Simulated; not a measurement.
# N4H8MnCl2, a composed functional: a self-consistent calculation at fixed positions

Program: an electronic-structure code (development build), plane waves with its own PAW datasets. The cell is strained, with displaced atoms. It was generated, and needn't be a real material.

## Input

Lengths are in Å, energies in eV and positions fractional. Keys for the starting density, mixing and convergence are left out.

```yaml
crystal:
  lattice:
    - [4.6954, 3.986416, 0.050867]
    - [4.813689, -4.120506, 0.033452]
    - [1.162238, -0.025918, -4.189402]
  atoms:
    - { symbol: "N", position: [0.246081, 0.851742, 0.608756] }
    - { symbol: "N", position: [0.152606, 0.738739, 0.395596] }
    - { symbol: "N", position: [0.741053, 0.145668, 0.392699] }
    - { symbol: "N", position: [0.858489, 0.236733, 0.607439] }
    - { symbol: H, position: [0.330767, 0.994478, 0.459055] }
    - { symbol: H, position: [0.997271, 0.660094, 0.525804] }
    - { symbol: H, position: [0.675334, 0.011526, 0.517368] }
    - { symbol: H, position: [0.979372, 0.334101, 0.495179] }
    - { symbol: Mn, position: [0.019429, 0.998031, 0.984542] }
    - { symbol: Cl, position: [0.280645, 0.283015, 0.006288] }
    - { symbol: Cl, position: [0.722, 0.728822, 0.984634] }
    - { symbol: H, position: [0.370471, 0.727846, 0.707002] }
    - { symbol: H, position: [0.274419, 0.634065, 0.286381] }
    - { symbol: H, position: [0.625267, 0.279048, 0.30121] }
    - { symbol: H, position: [0.718363, 0.361988, 0.693853] }
kpoints:
  mp_grid: { grid: [3, 3, 4], shift: [0.5, 0.0, 0.0] }
magnetization:
  spin_polarized: false
scf:
  occupations: { method: fermi_dirac }
  lower_state_search: "off"
hamiltonian:
  pseudopotentials: { kind: paw }
  xc: { exchange: r2scan, correlation: pbe }
basis:
  ecutwfc: 500
```

## Result

- Free energy: -7740.6455 eV per cell, -516.0430 eV per atom (its zero depends on the PAW datasets)
- Energy extrapolated to zero smearing: -7740.5179 eV per cell
- Valence electrons: 57
- k-points at the start of the run: 19
- Spin: not polarised

Electrons near each atom are the smooth valence density's integral over a sphere (radii in Å: N 1.02, H 0.66, Mn 1.40, Cl 1.28). The spheres may overlap, only waves up to 11 Å⁻¹ are summed, and the values aren't ionic charges.

| Atom | Electrons |
|---|---|
| N 1 | 5.22 |
| N 2 | 5.26 |
| N 3 | 5.31 |
| N 4 | 5.26 |
| H 5 | 0.76 |
| H 6 | 0.74 |
| H 7 | 0.97 |
| H 8 | 0.94 |
| Mn 9 | 13.99 |
| Cl 10 | 6.22 |
| Cl 11 | 6.22 |
| H 12 | 0.84 |
| H 13 | 0.93 |
| H 14 | 0.85 |
| H 15 | 0.78 |

Long-wave Fourier components of the smooth valence density, as its integral over the cell times exp(-iG·r), in electrons:

| h k l | d, Å | Re | Im |
|---|---|---|---|
| 0 1 0 | 6.158 | 16.5 | 0.22 |
| 1 0 0 | 5.998 | 15.9 | -1.67 |
| 1 1 0 | 4.592 | 16.9 | -0.28 |
| 0 0 1 | 4.199 | 5.99 | 1.53 |
| 1 -1 0 | 4.052 | 5.61 | -0.88 |
| 0 1 1 | 3.796 | 6.00 | 1.64 |
| 1 0 1 | 3.743 | 5.96 | 0.08 |
| 1 1 1 | 3.596 | 1.24 | -0.12 |
| 0 1 -1 | 3.215 | 5.82 | -1.03 |
| 1 0 -1 | 3.200 | 5.55 | -2.75 |
| 0 2 0 | 3.079 | -5.72 | -0.33 |
| 2 0 0 | 2.999 | -5.71 | -2.72 |
| 1 -1 -1 | 2.923 | 26.3 | -2.90 |
| 1 -1 1 | 2.909 | 26.2 | 0.05 |

This state isn't known to be the ground state.
